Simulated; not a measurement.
# IrY, PBEsol: a self-consistent calculation at fixed positions

Program: an electronic-structure code (development build), plane waves with its own PAW datasets. The cell is a known structure type with other elements put in, at an estimated volume. It was generated, and needn't be a real material.

## Input

Lengths are in Å, energies in eV and positions fractional. Keys for the starting density, mixing and convergence are left out.

```yaml
crystal:
  lattice:
    - [4.10445126, 0.0, 0.0]
    - [0.0, 4.10445126, 0.0]
    - [0.0, 0.0, 4.10445126]
  atoms:
    - { symbol: Ir, position: [0.0, 0.0, 0.0] }
    - { symbol: "Y", position: [0.5, 0.5, 0.5] }
kpoints:
  mp_grid: { grid: [5, 5, 5], shift: [0.0, 0.0, 0.0] }
magnetization:
  spin_polarized: false
scf:
  occupations: { method: cold, width: 0.013 }
  lower_state_search: "off"
hamiltonian:
  pseudopotentials: { kind: paw }
  xc: pbesol
basis:
  ecutwfc: 420
```

## Result

- Free energy: -15592.0135 eV per cell, -7796.0068 eV per atom (its zero depends on the PAW datasets)
- Energy extrapolated to zero smearing: -15592.0135 eV per cell
- Valence electrons: 28
- k-points at the start of the run: 10
- Spin: not polarised

Electrons near each atom are the smooth valence density's integral over a sphere (radii in Å: Ir 1.40, Y 1.40). The spheres may overlap, only waves up to 11 Å⁻¹ are summed, and the values aren't ionic charges.

| Atom | Electrons |
|---|---|
| Ir 1 | 15.45 |
| Y 2 | 8.52 |

Long-wave Fourier components of the smooth valence density, as its integral over the cell times exp(-iG·r), in electrons:

| h k l | d, Å | Re | Im |
|---|---|---|---|
| 0 0 1 | 4.104 | 5.82 | 0.00 |
| 0 1 0 | 4.104 | 5.82 | 0.00 |
| 1 0 0 | 4.104 | 5.82 | 0.00 |
| 0 1 1 | 2.902 | 14.5 | 0.00 |
| 0 1 -1 | 2.902 | 14.5 | 0.00 |
| 1 0 1 | 2.902 | 14.5 | 0.00 |
| 1 0 -1 | 2.902 | 14.5 | 0.00 |
| 1 1 0 | 2.902 | 14.5 | 0.00 |
| 1 -1 0 | 2.902 | 14.5 | 0.00 |
| 1 1 1 | 2.370 | 3.55 | 0.00 |
| 1 1 -1 | 2.370 | 3.55 | 0.00 |
| 1 -1 1 | 2.370 | 3.55 | 0.00 |
| 1 -1 -1 | 2.370 | 3.55 | 0.00 |
| 0 0 2 | 2.052 | 8.97 | 0.00 |

This state isn't known to be the ground state.
